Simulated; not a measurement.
# B2Na6S6, PBE: a self-consistent calculation at fixed positions

Program: an electronic-structure code (development build), plane waves with its own PAW datasets. The cell is a crystal's, with a point defect. It was generated, and needn't be a real material.

## Input

Lengths are in Å, energies in eV and positions fractional. Keys for the starting density, mixing and convergence are left out.

```yaml
crystal:
  lattice:
    - [0.253391, 6.492071, -0.067944]
    - [5.651031, -3.020687, 0.121257]
    - [-1.890131, 3.247176, -7.45201]
  atoms:
    - { symbol: B, position: [0.894221, 0.762035, 0.773807] }
    - { symbol: B, position: [0.092453, 0.269749, 0.261062] }
    - { symbol: Na, position: [0.586463, 0.278524, 0.496862] }
    - { symbol: Na, position: [0.82522, 0.171253, 0.995988] }
    - { symbol: Na, position: [0.426822, 0.721511, 0.495327] }
    - { symbol: S, position: [0.196893, 0.826966, 0.006348] }
    - { symbol: S, position: [0.620629, 0.705343, 0.732421] }
    - { symbol: S, position: [0.327682, 0.243591, 0.258249] }
    - { symbol: Na, position: [0.524921, 0.523314, 0.990312] }
    - { symbol: Na, position: [0.954945, 0.971972, 0.473788] }
    - { symbol: Na, position: [0.191436, 0.022022, 0.750889] }
    - { symbol: S, position: [0.923675, 0.436434, 0.746234] }
    - { symbol: S, position: [0.803123, 0.000985, 0.254415] }
    - { symbol: S, position: [0.069333, 0.499422, 0.236719] }
kpoints:
  mp_grid: { grid: [3, 3, 3], shift: [0.5, 0.0, 0.5] }
magnetization:
  spin_polarized: false
scf:
  occupations: { method: fermi_dirac }
  lower_state_search: "off"
hamiltonian:
  pseudopotentials: { kind: paw }
  xc: pbe
basis:
  ecutwfc: 420
```

## Result

- Free energy: -14644.5704 eV per cell, -1046.0407 eV per atom (its zero depends on the PAW datasets)
- Energy extrapolated to zero smearing: -14644.4820 eV per cell
- Valence electrons: 96
- k-points at the start of the run: 14
- Spin: not polarised

Electrons near each atom are the smooth valence density's integral over a sphere (radii in Å: B 1.15, Na 1.40, S 1.32). The spheres may overlap, only waves up to 11 Å⁻¹ are summed, and the values aren't ionic charges.

| Atom | Electrons |
|---|---|
| B 1 | 2.89 |
| B 2 | 3.93 |
| Na 3 | 8.40 |
| Na 4 | 8.34 |
| Na 5 | 8.25 |
| S 6 | 5.01 |
| S 7 | 5.53 |
| S 8 | 5.73 |
| Na 9 | 8.34 |
| Na 10 | 8.38 |
| Na 11 | 8.69 |
| S 12 | 5.24 |
| S 13 | 5.49 |
| S 14 | 5.70 |

Long-wave Fourier components of the smooth valence density, as its integral over the cell times exp(-iG·r), in electrons:

| h k l | d, Å | Re | Im |
|---|---|---|---|
| 0 0 1 | 7.385 | -3.30 | 1.69 |
| 1 0 0 | 5.644 | 2.43 | 3.34 |
| 0 1 0 | 5.539 | 5.34 | -3.22 |
| 1 -1 1 | 5.348 | 9.39 | 3.18 |
| 1 0 1 | 5.182 | 2.10 | -0.56 |
| 0 1 -1 | 5.174 | 3.32 | -3.47 |
| 1 -1 0 | 4.840 | 9.79 | 3.51 |
| 1 0 -1 | 4.009 | 5.09 | 2.15 |
| 1 -1 2 | 3.955 | -3.20 | 9.22 |
| 0 1 1 | 3.938 | -14.8 | -1.51 |
| 0 0 2 | 3.693 | 10.5 | 4.00 |
| 0 1 -2 | 3.562 | -1.76 | -1.41 |
| 1 0 2 | 3.541 | -17.7 | 11.6 |
| 1 1 0 | 3.424 | 23.4 | -5.65 |

This state isn't known to be the ground state.
